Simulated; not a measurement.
# YLi3, r2SCAN: a self-consistent calculation at fixed positions

Program: an electronic-structure code (development build), plane waves with its own PAW datasets. The cell is a known structure type with other elements put in, at an estimated volume. It was generated, and needn't be a real material.

## Input

Lengths are in Å, energies in eV and positions fractional. Keys for the starting density, mixing and convergence are left out.

```yaml
crystal:
  lattice:
    - [3.823433, 0.0, 0.0]
    - [0.0, 3.823433, 0.0]
    - [0.0, 0.0, 3.823433]
  atoms:
    - { symbol: "Y", position: [0.0, 0.0, 0.0] }
    - { symbol: Li, position: [0.0, 0.5, 0.5] }
    - { symbol: Li, position: [0.5, 0.0, 0.5] }
    - { symbol: Li, position: [0.5, 0.5, 0.0] }
kpoints:
  mp_grid: { grid: [5, 5, 5], shift: [0.5, 0.5, 0.5] }
magnetization:
  spin_polarized: false
scf:
  occupations: { method: gaussian, width: 0.0111 }
  lower_state_search: "off"
hamiltonian:
  pseudopotentials: { kind: paw }
  xc: r2scan
basis:
  ecutwfc: 500
```

## Result

- Free energy: -4471.5256 eV per cell, -1117.8814 eV per atom (its zero depends on the PAW datasets)
- Energy extrapolated to zero smearing: -4471.5250 eV per cell
- Valence electrons: 20
- k-points at the start of the run: 10
- Spin: not polarised

Electrons near each atom are the smooth valence density's integral over a sphere (radii in Å: Y 1.40, Li 1.40). The spheres may overlap, only waves up to 11 Å⁻¹ are summed, and the values aren't ionic charges.

| Atom | Electrons |
|---|---|
| Y 1 | 9.18 |
| Li 2 | 3.11 |
| Li 3 | 3.11 |
| Li 4 | 3.11 |

Long-wave Fourier components of the smooth valence density, as its integral over the cell times exp(-iG·r), in electrons:

| h k l | d, Å | Re | Im |
|---|---|---|---|
| 0 0 1 | 3.823 | 4.56 | 0.00 |
| 0 1 0 | 3.823 | 4.56 | 0.00 |
| 1 0 0 | 3.823 | 4.56 | 0.00 |
| 0 1 1 | 2.704 | 2.86 | 0.00 |
| 0 1 -1 | 2.704 | 2.86 | 0.00 |
| 1 0 1 | 2.704 | 2.86 | 0.00 |
| 1 0 -1 | 2.704 | 2.86 | 0.00 |
| 1 1 0 | 2.704 | 2.86 | 0.00 |
| 1 -1 0 | 2.704 | 2.86 | 0.00 |
| 1 1 1 | 2.208 | 7.88 | 0.00 |
| 1 1 -1 | 2.208 | 7.88 | 0.00 |
| 1 -1 1 | 2.208 | 7.88 | 0.00 |
| 1 -1 -1 | 2.208 | 7.88 | 0.00 |
| 0 0 2 | 1.912 | 7.20 | 0.00 |

This state isn't known to be the ground state.
